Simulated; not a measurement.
# Pd3Bi, a composed functional: a self-consistent calculation at fixed positions

Program: an electronic-structure code (development build), plane waves with its own PAW datasets. The cell is a known structure type with other elements put in, then strained and with its atoms displaced. It was generated, and needn't be a real material.

## Input

Lengths are in Å, energies in eV and positions fractional. Keys for the starting density, mixing and convergence are left out.

```yaml
crystal:
  lattice:
    - [4.281589, -0.081227, -0.106522]
    - [-0.081227, 4.212304, -0.102345]
    - [-0.106522, -0.102345, 4.182218]
  atoms:
    - { symbol: Pd, position: [0.011277, 0.461088, 0.51544] }
    - { symbol: Pd, position: [0.505258, 0.027501, 0.439539] }
    - { symbol: Pd, position: [0.479153, 0.473845, 0.961812] }
    - { symbol: Bi, position: [0.002598, 0.001174, 0.972957] }
kpoints:
  mp_grid: { grid: [3, 3, 3], shift: [0, 0, 0] }
magnetization:
  spin_polarized: false
scf:
  occupations: { method: fermi_dirac }
hamiltonian:
  pseudopotentials: { kind: paw }
  xc:
    exchange: pbe
    correlation: pbe
    exx: { coeff: 0.405, omega: 0.334 }
basis:
  ecutwfc: 420
```

## Result

The hybrid ran on the mesh above. Its free energy and density were then corrected to a 4×4×4 mesh, by adding the change that a PBE run showed between the two meshes.

- Free energy: -33334.4280 eV per cell, -8333.6070 eV per atom (its zero depends on the PAW datasets)
- Valence electrons: 69
- k-points at the start of the run: 14
- Spin: not polarised

Electrons near each atom are the smooth valence density's integral over a sphere (radii in Å: Pd 1.40, Bi 1.40). The spheres may overlap, only waves up to 11 Å⁻¹ are summed, and the values aren't ionic charges.

| Atom | Electrons |
|---|---|
| Pd 1 | 17.31 |
| Pd 2 | 17.28 |
| Pd 3 | 17.28 |
| Bi 4 | 12.76 |

Long-wave Fourier components of the smooth valence density, as its integral over the cell times exp(-iG·r), in electrons:

| h k l | d, Å | Re | Im |
|---|---|---|---|
| 1 0 0 | 4.275 | -3.85 | -2.62 |
| 0 1 0 | 4.206 | -3.54 | -8.39 |
| 0 0 1 | 4.174 | -3.42 | 1.23 |
| 1 0 -1 | 3.067 | -4.96 | -5.33 |
| 1 -1 0 | 3.060 | -3.18 | 1.58 |
| 0 1 -1 | 3.040 | -2.89 | 9.71 |
| 1 1 0 | 2.940 | -3.94 | 3.55 |
| 1 0 1 | 2.912 | -3.67 | 2.84 |
| 0 1 1 | 2.891 | -2.88 | -3.95 |
| 1 1 -1 | 2.488 | 33.6 | -3.42 |
| 1 -1 -1 | 2.469 | 34.5 | -8.18 |
| 1 -1 1 | 2.467 | 33.0 | 3.91 |
| 1 1 1 | 2.327 | 31.6 | 7.80 |
| 2 0 0 | 2.138 | 29.1 | 0.28 |

This state isn't known to be the ground state.
